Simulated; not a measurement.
# Ba2CaWO6, HSE06: a self-consistent calculation at fixed positions

Program: an electronic-structure code (development build), plane waves with its own PAW datasets. The cell matches entry 1563079 of the Crystallography Open Database, at 1.021 times its volume per atom.

## Input

Lengths are in Å, energies in eV and positions fractional. Keys for the starting density, mixing and convergence are left out.

```yaml
crystal:
  lattice:
    - [0.0, 5.978513, 0.0]
    - [5.978513, 0.0, 0.0]
    - [2.989257, 2.989257, -4.229838]
  atoms:
    - { symbol: Ba, position: [0.75, 0.25, 0.5] }
    - { symbol: Ba, position: [0.25, 0.75, 0.5] }
    - { symbol: Ca, position: [0.0, 0.0, 0.0] }
    - { symbol: W, position: [0.5, 0.5, 0.0] }
    - { symbol: O, position: [0.2733, 0.2733, 0.4534] }
    - { symbol: O, position: [0.7267, 0.7267, 0.5466] }
    - { symbol: O, position: [0.2793, 0.26188, 0.0] }
    - { symbol: O, position: [0.26188, 0.7207, 0.0] }
    - { symbol: O, position: [0.7207, 0.73812, 0.0] }
    - { symbol: O, position: [0.73812, 0.2793, 0.0] }
kpoints:
  mp_grid: { grid: [2, 2, 3], shift: [0, 0, 0] }
magnetization:
  spin_polarized: false
scf:
  occupations: { method: fermi_dirac }
hamiltonian:
  pseudopotentials: { kind: paw }
  xc: hse06
basis:
  ecutwfc: 420
```

## Result

The hybrid ran on the mesh above. Its free energy and density were then corrected to a 4×4×4 mesh, by adding the change that a PBE run showed between the two meshes.

- Free energy: -27528.5630 eV per cell, -2752.8563 eV per atom (its zero depends on the PAW datasets)
- Valence electrons: 80
- k-points at the start of the run: 8
- Spin: not polarised

Electrons near each atom are the smooth valence density's integral over a sphere (radii in Å: Ba 1.40, Ca 1.40, W 1.40, O 0.95). The spheres may overlap, only waves up to 11 Å⁻¹ are summed, and the values aren't ionic charges.

| Atom | Electrons |
|---|---|
| Ba 1 | 7.32 |
| Ba 2 | 7.32 |
| Ca 3 | 8.72 |
| W 4 | 13.33 |
| O 5 | 5.77 |
| O 6 | 5.77 |
| O 7 | 5.76 |
| O 8 | 5.76 |
| O 9 | 5.76 |
| O 10 | 5.76 |

Long-wave Fourier components of the smooth valence density, as the integral over the cell of the density times exp(-iG·r), in electrons:

| h k l | d, Å | Re | Im |
|---|---|---|---|
| 0 1 0 | 4.882 | -7.12 | 0.00 |
| 0 1 1 | 4.882 | -7.12 | 0.00 |
| 1 0 0 | 4.882 | -7.12 | 0.00 |
| 1 0 1 | 4.882 | -7.12 | 0.00 |
| 0 0 1 | 4.230 | 16.7 | 0.00 |
| 1 1 1 | 4.227 | 16.5 | 0.00 |
| 1 -1 0 | 4.227 | 16.5 | 0.00 |
| 1 1 2 | 2.990 | 10.9 | 0.00 |
| 1 1 0 | 2.990 | 10.9 | 0.00 |
| 1 -1 1 | 2.990 | 10.9 | 0.00 |
| 1 -1 -1 | 2.990 | 10.9 | 0.00 |
| 0 2 1 | 2.989 | 11.0 | 0.00 |
| 2 0 1 | 2.989 | 11.0 | 0.00 |
| 0 1 2 | 2.550 | 0.51 | 0.00 |

This state isn't known to be the ground state.
